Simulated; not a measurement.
# O8ClW2Cs, r2SCAN: a self-consistent calculation at fixed positions

Program: an electronic-structure code (development build), plane waves with its own PAW datasets. The cell is a known structure type with other elements put in, at an estimated volume. It was generated, and needn't be a real material.

## Input

Lengths are in Å, energies in eV and positions fractional. Keys for the starting density, mixing and convergence are left out.

```yaml
crystal:
  lattice:
    - [5.932966, 0.0, 0.0]
    - [-2.966483, 5.138101, 0.0]
    - [0.0, 0.0, 7.718951]
  atoms:
    - { symbol: O, position: [0.3333, 0.6667, 0.5] }
    - { symbol: O, position: [0.6667, 0.3333, 0.5] }
    - { symbol: Cl, position: [0.0, 0.0, 0.0] }
    - { symbol: W, position: [0.3333, 0.6667, 0.244] }
    - { symbol: W, position: [0.6667, 0.3333, 0.756] }
    - { symbol: O, position: [0.16, 0.84, 0.19] }
    - { symbol: O, position: [0.16, 0.32, 0.19] }
    - { symbol: O, position: [0.68, 0.84, 0.19] }
    - { symbol: O, position: [0.84, 0.16, 0.81] }
    - { symbol: O, position: [0.32, 0.16, 0.81] }
    - { symbol: O, position: [0.84, 0.68, 0.81] }
    - { symbol: Cs, position: [0.0, 0.0, 0.5] }
kpoints:
  mp_grid: { grid: [4, 4, 3], shift: [0.0, 0.0, 0.5] }
magnetization:
  spin_polarized: false
scf:
  occupations: { method: gaussian, width: 0.0147 }
  lower_state_search: "off"
hamiltonian:
  pseudopotentials: { kind: paw }
  xc: r2scan
basis:
  ecutwfc: 500
```

## Result

- Free energy: -32104.9219 eV per cell, -2675.4102 eV per atom (its zero depends on the PAW datasets)
- Energy extrapolated to zero smearing: -32104.9216 eV per cell
- Valence electrons: 92
- k-points at the start of the run: 17
- Spin: not polarised

Electrons near each atom are the smooth valence density's integral over a sphere (radii in Å: O 0.95, Cl 1.28, W 1.40, Cs 1.40). The spheres may overlap, only waves up to 11 Å⁻¹ are summed, and the values aren't ionic charges.

| Atom | Electrons |
|---|---|
| O 1 | 5.50 |
| O 2 | 5.50 |
| Cl 3 | 5.80 |
| W 4 | 13.24 |
| W 5 | 13.24 |
| O 6 | 5.65 |
| O 7 | 5.65 |
| O 8 | 5.65 |
| O 9 | 5.65 |
| O 10 | 5.65 |
| O 11 | 5.65 |
| Cs 12 | 6.74 |

Long-wave Fourier components of the smooth valence density, as its integral over the cell times exp(-iG·r), in electrons:

| h k l | d, Å | Re | Im |
|---|---|---|---|
| 0 0 1 | 7.719 | 0.58 | 0.00 |
| 0 1 0 | 5.138 | 2.19 | 0.00 |
| 1 0 0 | 5.138 | 2.19 | 0.00 |
| 1 -1 0 | 5.138 | 2.17 | 0.00 |
| 0 1 1 | 4.277 | 31.1 | 0.00 |
| 0 1 -1 | 4.277 | -17.1 | 0.00 |
| 1 0 1 | 4.277 | -17.1 | 0.00 |
| 1 0 -1 | 4.277 | 31.1 | 0.00 |
| 1 -1 1 | 4.277 | 31.1 | 0.00 |
| 1 -1 -1 | 4.277 | -17.1 | 0.00 |
| 0 0 2 | 3.860 | -20.8 | 0.00 |
| 0 1 2 | 3.086 | 10.9 | 0.00 |
| 0 1 -2 | 3.086 | -0.70 | 0.00 |
| 1 0 2 | 3.086 | -0.70 | 0.00 |

This state isn't known to be the ground state.
